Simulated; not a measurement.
# Cu4Sn5Sm2, r2SCAN: a self-consistent calculation at fixed positions

Program: an electronic-structure code (development build), plane waves with its own PAW datasets. The cell is strained, with displaced atoms. It was generated, and needn't be a real material.

## Input

Lengths are in Å, energies in eV and positions fractional. Keys for the starting density, mixing and convergence are left out.

```yaml
crystal:
  lattice:
    - [0.044986, 4.380565, -0.025463]
    - [4.443256, 0.044986, 0.082536]
    - [2.010603, 2.284818, -12.635117]
  atoms:
    - { symbol: Cu, position: [0.442924, 0.461019, 0.145418] }
    - { symbol: Sn, position: [0.18385, 0.143775, 0.705231] }
    - { symbol: Cu, position: [0.512611, 0.582776, 0.941843] }
    - { symbol: Sm, position: [0.628994, 0.754725, 0.623543] }
    - { symbol: Sm, position: [0.00464, 0.984603, 0.994755] }
    - { symbol: Sn, position: [0.311122, 0.813261, 0.431351] }
    - { symbol: Sn, position: [0.764773, 0.261508, 0.413743] }
    - { symbol: Sn, position: [0.413774, 0.856955, 0.23184] }
    - { symbol: Sn, position: [0.816977, 0.377074, 0.230086] }
    - { symbol: Cu, position: [0.09706, 0.583862, 0.819638] }
    - { symbol: Cu, position: [0.561837, 0.109419, 0.821685] }
kpoints:
  mp_grid: { grid: [4, 4, 2], shift: [0.5, 0.5, 0.5] }
magnetization:
  spin_polarized: false
scf:
  occupations: { method: fermi_dirac, width: 0.0573 }
  lower_state_search: standard
hamiltonian:
  pseudopotentials: { kind: paw }
  xc: r2scan
basis:
  ecutwfc: 500
```

## Result

- Free energy: -73221.5307 eV per cell, -6656.5028 eV per atom (its zero depends on the PAW datasets)
- Energy extrapolated to zero smearing: -73221.4582 eV per cell
- Valence electrons: 178
- k-points at the start of the run: 16
- Spin: not polarised

Electrons near each atom are the smooth valence density's integral over a sphere (radii in Å: Cu 1.40, Sn 1.40, Sm 1.40). The spheres may overlap, only waves up to 11 Å⁻¹ are summed, and the values aren't ionic charges.

| Atom | Electrons |
|---|---|
| Cu 1 | 19.19 |
| Sn 2 | 12.50 |
| Cu 3 | 18.43 |
| Sm 4 | 13.74 |
| Sm 5 | 13.63 |
| Sn 6 | 12.44 |
| Sn 7 | 12.51 |
| Sn 8 | 12.62 |
| Sn 9 | 12.84 |
| Cu 10 | 18.48 |
| Cu 11 | 18.52 |

Long-wave Fourier components of the smooth valence density, as the integral over the cell of the density times exp(-iG·r), in electrons:

| h k l | d, Å | Re | Im |
|---|---|---|---|
| 0 0 1 | 12.656 | 24.9 | 10.5 |
| 0 0 2 | 6.328 | -20.2 | 17.3 |
| 0 1 0 | 4.401 | -11.4 | 6.46 |
| 0 1 1 | 4.346 | -22.5 | 12.4 |
| 1 0 1 | 4.324 | -0.96 | 2.89 |
| 1 0 0 | 4.307 | -33.7 | -4.63 |
| 0 0 3 | 4.219 | -22.5 | 1.96 |
| 0 1 -1 | 3.991 | -12.9 | -12.5 |
| 1 0 2 | 3.906 | 0.37 | 14.1 |
| 0 1 2 | 3.870 | 4.07 | 21.0 |
| 1 0 -1 | 3.868 | -14.6 | -15.6 |
| 0 1 -2 | 3.401 | 2.11 | 10.9 |
| 1 0 3 | 3.332 | 0.89 | -7.73 |
| 1 0 -2 | 3.293 | 3.31 | -0.11 |

This state isn't known to be the ground state. Spin polarisation was switched off, and a magnetic state may lie much lower.
